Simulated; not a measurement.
# YBaIn2O5Ca2ISb, PBE: a self-consistent calculation at fixed positions

Program: an electronic-structure code (development build), plane waves with its own PAW datasets. The cell is a stack of two films. It was generated, and needn't be a real material.

## Input

Lengths are in Å, energies in eV and positions fractional. Keys for the starting density, mixing and convergence are left out.

```yaml
crystal:
  lattice:
    - [4.257725, 0.010986, 0.029126]
    - [-0.021948, -8.426756, 0.027962]
    - [0.051653, -0.02482, 7.834509]
  atoms:
    - { symbol: "Y", position: [0.464921, 0.710989, 0.379004] }
    - { symbol: Ba, position: [0.453584, 0.179605, 0.363604] }
    - { symbol: In, position: [0.986345, 0.499902, 0.121959] }
    - { symbol: In, position: [0.013137, 0.956348, 0.122879] }
    - { symbol: O, position: [0.955218, 0.202272, 0.11636] }
    - { symbol: O, position: [0.986449, 0.531163, 0.376482] }
    - { symbol: O, position: [0.003257, 0.884261, 0.354917] }
    - { symbol: O, position: [0.482622, 0.511906, 0.131836] }
    - { symbol: O, position: [0.470291, 0.908866, 0.115008] }
    - { symbol: Ca, position: [0.256945, 0.312913, 0.731198] }
    - { symbol: Ca, position: [0.187662, 0.726593, 0.808052] }
    - { symbol: I, position: [0.766064, 0.0361, 0.722815] }
    - { symbol: Sb, position: [0.699954, 0.537983, 0.762666] }
kpoints:
  mp_grid: { grid: [4, 2, 3], shift: [0.5, 0.5, 0.5] }
magnetization:
  spin_polarized: false
scf:
  occupations: { method: fermi_dirac, width: 0.1342 }
  lower_state_search: "off"
hamiltonian:
  pseudopotentials: { kind: paw }
  xc: pbe
basis:
  ecutwfc: 420
```

## Result

- Free energy: -41465.9722 eV per cell, -3189.6902 eV per atom (its zero depends on the PAW datasets)
- Energy extrapolated to zero smearing: -41465.9131 eV per cell
- Valence electrons: 129
- k-points at the start of the run: 12
- Spin: not polarised

Electrons near each atom are the smooth valence density's integral over a sphere (radii in Å: Y 1.40, Ba 1.40, In 1.40, O 0.95, Ca 1.40, I 1.40, Sb 1.40). The spheres may overlap, only waves up to 11 Å⁻¹ are summed, and the values aren't ionic charges.

| Atom | Electrons |
|---|---|
| Y 1 | 8.62 |
| Ba 2 | 7.34 |
| In 3 | 11.64 |
| In 4 | 11.99 |
| O 5 | 5.55 |
| O 6 | 5.58 |
| O 7 | 5.66 |
| O 8 | 5.59 |
| O 9 | 5.60 |
| Ca 10 | 8.56 |
| Ca 11 | 8.67 |
| I 12 | 15.16 |
| Sb 13 | 13.44 |

Long-wave Fourier components of the smooth valence density, as its integral over the cell times exp(-iG·r), in electrons:

| h k l | d, Å | Re | Im |
|---|---|---|---|
| 0 1 0 | 8.427 | -2.85 | 8.43 |
| 0 0 1 | 7.834 | 10.2 | -3.73 |
| 0 1 1 | 5.756 | 3.61 | -2.79 |
| 0 1 -1 | 5.719 | -7.26 | 3.29 |
| 1 0 0 | 4.257 | 12.3 | 7.26 |
| 0 2 0 | 4.213 | 26.4 | -6.28 |
| 0 0 2 | 3.917 | -34.2 | -11.3 |
| 1 -1 0 | 3.808 | 1.94 | 4.51 |
| 1 1 0 | 3.792 | 7.03 | 2.15 |
| 1 0 1 | 3.762 | -1.17 | -9.33 |
| 0 2 1 | 3.721 | 21.7 | 4.49 |
| 1 0 -1 | 3.720 | 21.6 | 7.28 |
| 0 2 -1 | 3.701 | 4.14 | 7.98 |
| 0 1 2 | 3.561 | -10.5 | -5.65 |

This state isn't known to be the ground state.
